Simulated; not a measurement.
# Ba2Fe2Pd6, PBE: a self-consistent calculation at fixed positions

Program: an electronic-structure code (development build), plane waves with its own PAW datasets. The cell is a known structure type with other elements put in, at an estimated volume. It was generated, and needn't be a real material.

## Input

Lengths are in Å, energies in eV and positions fractional. Keys for the starting density, mixing and convergence are left out.

```yaml
crystal:
  lattice:
    - [6.184814, 0.0, 0.0]
    - [-3.092407, 5.35621, 0.0]
    - [0.0, 0.0, 4.868981]
  atoms:
    - { symbol: Ba, position: [0.33333, 0.66667, 0.24064] }
    - { symbol: Ba, position: [0.66667, 0.33333, 0.74064] }
    - { symbol: Fe, position: [0.0, 0.0, 0.99046] }
    - { symbol: Fe, position: [0.0, 0.0, 0.49046] }
    - { symbol: Pd, position: [0.16846, 0.33692, 0.73768] }
    - { symbol: Pd, position: [0.66308, 0.83154, 0.74047] }
    - { symbol: Pd, position: [0.16846, 0.83154, 0.74047] }
    - { symbol: Pd, position: [0.83154, 0.66308, 0.24047] }
    - { symbol: Pd, position: [0.33692, 0.16846, 0.24047] }
    - { symbol: Pd, position: [0.83154, 0.16846, 0.24047] }
kpoints:
  mp_grid: { grid: [4, 4, 4], shift: [0.0, 0.0, 0.0] }
magnetization:
  spin_polarized: false
scf:
  occupations: { method: gaussian, width: 0.0496 }
  lower_state_search: "off"
hamiltonian:
  pseudopotentials: { kind: paw }
  xc: pbe
basis:
  ecutwfc: 420
```

## Result

- Free energy: -62689.2503 eV per cell, -6268.9250 eV per atom (its zero depends on the PAW datasets)
- Energy extrapolated to zero smearing: -62689.2455 eV per cell
- Valence electrons: 160
- k-points at the start of the run: 24
- Spin: not polarised

Electrons near each atom are the smooth valence density's integral over a sphere (radii in Å: Ba 1.40, Fe 1.40, Pd 1.40). The spheres may overlap, only waves up to 11 Å⁻¹ are summed, and the values aren't ionic charges.

| Atom | Electrons |
|---|---|
| Ba 1 | 7.60 |
| Ba 2 | 7.60 |
| Fe 3 | 17.71 |
| Fe 4 | 17.73 |
| Pd 5 | 17.71 |
| Pd 6 | 17.71 |
| Pd 7 | 17.71 |
| Pd 8 | 17.71 |
| Pd 9 | 17.71 |
| Pd 10 | 17.71 |

Long-wave Fourier components of the smooth valence density, as its integral over the cell times exp(-iG·r), in electrons:

| h k l | d, Å | Re | Im |
|---|---|---|---|
| 0 1 0 | 5.356 | 36.0 | 0.00 |
| 1 0 0 | 5.356 | 36.0 | 0.00 |
| 1 -1 0 | 5.356 | 36.0 | 0.00 |
| 0 0 1 | 4.869 | -0.26 | -0.02 |
| 0 1 1 | 3.603 | -15.3 | -0.72 |
| 0 1 -1 | 3.603 | 15.5 | -0.74 |
| 1 0 1 | 3.603 | 15.3 | 1.12 |
| 1 0 -1 | 3.603 | -15.5 | 1.14 |
| 1 -1 1 | 3.603 | -15.5 | -1.14 |
| 1 -1 -1 | 3.603 | 15.3 | -1.12 |
| 1 1 0 | 3.092 | 6.59 | 0.00 |
| 1 -2 0 | 3.092 | 6.59 | 0.00 |
| 2 -1 0 | 3.092 | 6.59 | 0.00 |
| 0 2 0 | 2.678 | -12.9 | 0.00 |

This state isn't known to be the ground state.
